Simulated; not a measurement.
# V2Cr2O8, r2SCAN: a self-consistent calculation at fixed positions

Program: an electronic-structure code (development build), plane waves with its own PAW datasets. The cell is a known structure type with other elements put in, at an estimated volume. It was generated, and needn't be a real material.

## Input

Lengths are in Å, energies in eV and positions fractional. Keys for the starting density, mixing and convergence are left out.

```yaml
crystal:
  lattice:
    - [2.76662939, 4.15700991, 0.0]
    - [2.76662939, -4.15700991, 0.0]
    - [0.0, 0.0, -6.20447659]
  atoms:
    - { symbol: V, position: [0.0, 0.0, 0.0] }
    - { symbol: V, position: [0.0, 0.0, 0.5] }
    - { symbol: Cr, position: [0.355, 0.645, 0.75] }
    - { symbol: Cr, position: [0.645, 0.355, 0.25] }
    - { symbol: O, position: [0.24, 0.76, 0.97] }
    - { symbol: O, position: [0.76, 0.24, 0.47] }
    - { symbol: O, position: [0.76, 0.24, 0.03] }
    - { symbol: O, position: [0.24, 0.76, 0.53] }
    - { symbol: O, position: [0.24, 0.28, 0.75] }
    - { symbol: O, position: [0.76, 0.72, 0.25] }
    - { symbol: O, position: [0.28, 0.24, 0.25] }
    - { symbol: O, position: [0.72, 0.76, 0.75] }
kpoints:
  mp_grid: { grid: [4, 4, 3], shift: [0.0, 0.0, 0.0] }
magnetization:
  spin_polarized: false
scf:
  occupations: { method: fermi_dirac }
  lower_state_search: "off"
hamiltonian:
  pseudopotentials: { kind: paw }
  xc: r2scan
basis:
  ecutwfc: 500
```

## Result

- Free energy: -17151.0385 eV per cell, -1429.2532 eV per atom (its zero depends on the PAW datasets)
- Energy extrapolated to zero smearing: -17150.8510 eV per cell
- Valence electrons: 102
- k-points at the start of the run: 14
- Spin: not polarised

Electrons near each atom are the smooth valence density's integral over a sphere (radii in Å: V 1.40, Cr 1.40, O 0.95). The spheres may overlap, only waves up to 11 Å⁻¹ are summed, and the values aren't ionic charges.

| Atom | Electrons |
|---|---|
| V 1 | 12.29 |
| V 2 | 12.29 |
| Cr 3 | 16.38 |
| Cr 4 | 16.38 |
| O 5 | 5.73 |
| O 6 | 5.73 |
| O 7 | 5.73 |
| O 8 | 5.73 |
| O 9 | 5.77 |
| O 10 | 5.77 |
| O 11 | 5.77 |
| O 12 | 5.77 |

Long-wave Fourier components of the smooth valence density, as its integral over the cell times exp(-iG·r), in electrons:

| h k l | d, Å | Re | Im |
|---|---|---|---|
| 0 1 0 | 4.606 | 6.68 | 0.00 |
| 1 0 0 | 4.606 | 6.68 | 0.00 |
| 1 -1 0 | 4.157 | 13.6 | 0.00 |
| 0 1 1 | 3.699 | -20.1 | 0.00 |
| 0 1 -1 | 3.699 | 20.1 | 0.00 |
| 1 0 1 | 3.699 | 20.1 | 0.00 |
| 1 0 -1 | 3.699 | -20.1 | 0.00 |
| 1 -1 1 | 3.454 | -23.5 | 0.00 |
| 1 -1 -1 | 3.454 | 23.5 | 0.00 |
| 0 0 2 | 3.102 | -3.37 | 0.00 |
| 1 1 0 | 2.767 | 32.8 | 0.00 |
| 0 1 2 | 2.573 | 26.7 | 0.00 |
| 0 1 -2 | 2.573 | 26.7 | 0.00 |
| 1 0 2 | 2.573 | 26.7 | 0.00 |

This state isn't known to be the ground state.
